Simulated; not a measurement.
# F12Tb4, a composed functional: a self-consistent calculation at fixed positions

Program: an electronic-structure code (development build), plane waves with its own PAW datasets. The cell is a slab in vacuum. It was generated, and needn't be a real material.

## Input

Lengths are in Å, energies in eV and positions fractional. Keys for the starting density, mixing and convergence are left out.

```yaml
crystal:
  lattice:
    - [4.417609, 0.0, 0.0]
    - [-0.045125, 6.57357, 0.0]
    - [0.0, 0.0, 14.536107]
  atoms:
    - { symbol: F, position: [0.584773, 0.520142, 0.19066] }
    - { symbol: F, position: [0.114676, 0.976906, 0.433679] }
    - { symbol: F, position: [0.926979, 0.011972, 0.195] }
    - { symbol: F, position: [0.437928, 0.481282, 0.433139] }
    - { symbol: Tb, position: [0.063039, 0.368323, 0.199595] }
    - { symbol: Tb, position: [0.58086, 0.128171, 0.432184] }
    - { symbol: Tb, position: [0.435231, 0.865889, 0.192716] }
    - { symbol: Tb, position: [0.948005, 0.64354, 0.429924] }
    - { symbol: F, position: [0.389756, 0.168171, 0.106672] }
    - { symbol: F, position: [0.889126, 0.325997, 0.045278] }
    - { symbol: F, position: [0.124336, 0.664499, 0.281038] }
    - { symbol: F, position: [0.625573, 0.826654, 0.341713] }
    - { symbol: F, position: [0.617345, 0.843134, 0.042718] }
    - { symbol: F, position: [0.109135, 0.669419, 0.10618] }
    - { symbol: F, position: [0.895148, 0.341236, 0.34301] }
    - { symbol: F, position: [0.394749, 0.157585, 0.284709] }
kpoints:
  mp_grid: { grid: [4, 3, 1], shift: [0.0, 0.5, 0.0] }
magnetization:
  spin_polarized: false
scf:
  occupations: { method: fermi_dirac }
  lower_state_search: standard
hamiltonian:
  pseudopotentials: { kind: paw }
  xc: { exchange: r2scan, correlation: pbe }
basis:
  ecutwfc: 500
```

## Result

- Free energy: -49538.3471 eV per cell, -3096.1467 eV per atom (its zero depends on the PAW datasets)
- Energy extrapolated to zero smearing: -49538.0170 eV per cell
- Valence electrons: 160
- k-points at the start of the run: 7
- Spin: not polarised

Electrons near each atom are the smooth valence density's integral over a sphere (radii in Å: F 0.96, Tb 1.40). The spheres may overlap, only waves up to 11 Å⁻¹ are summed, and the values aren't ionic charges.

| Atom | Electrons |
|---|---|
| F 1 | 6.76 |
| F 2 | 6.77 |
| F 3 | 6.76 |
| F 4 | 6.75 |
| Tb 5 | 16.60 |
| Tb 6 | 16.75 |
| Tb 7 | 16.62 |
| Tb 8 | 16.76 |
| F 9 | 6.66 |
| F 10 | 6.52 |
| F 11 | 6.80 |
| F 12 | 6.78 |
| F 13 | 6.54 |
| F 14 | 6.68 |
| F 15 | 6.79 |
| F 16 | 6.78 |

Long-wave Fourier components of the smooth valence density, as the integral over the cell of the density times exp(-iG·r), in electrons:

| h k l | d, Å | Re | Im |
|---|---|---|---|
| 0 0 1 | 14.536 | -14.4 | -107 |
| 0 0 2 | 7.268 | -8.69 | 3.69 |
| 0 1 0 | 6.574 | 1.41 | 1.92 |
| 0 1 1 | 5.990 | 1.17 | -0.74 |
| 0 1 -1 | 5.990 | -1.30 | -0.65 |
| 0 1 2 | 4.875 | 1.57 | -0.08 |
| 0 1 -2 | 4.875 | 2.24 | 0.43 |
| 0 0 3 | 4.845 | -25.0 | -32.4 |
| 1 0 0 | 4.418 | 0.43 | 0.09 |
| 1 0 1 | 4.227 | -6.87 | -7.88 |
| 1 0 -1 | 4.227 | 6.18 | -6.41 |
| 0 1 3 | 3.900 | 0.56 | -2.47 |
| 0 1 -3 | 3.900 | -1.93 | 0.62 |
| 1 0 2 | 3.775 | -14.9 | 16.6 |

This state isn't known to be the ground state. Spin polarisation was switched off, and a magnetic state may lie much lower.
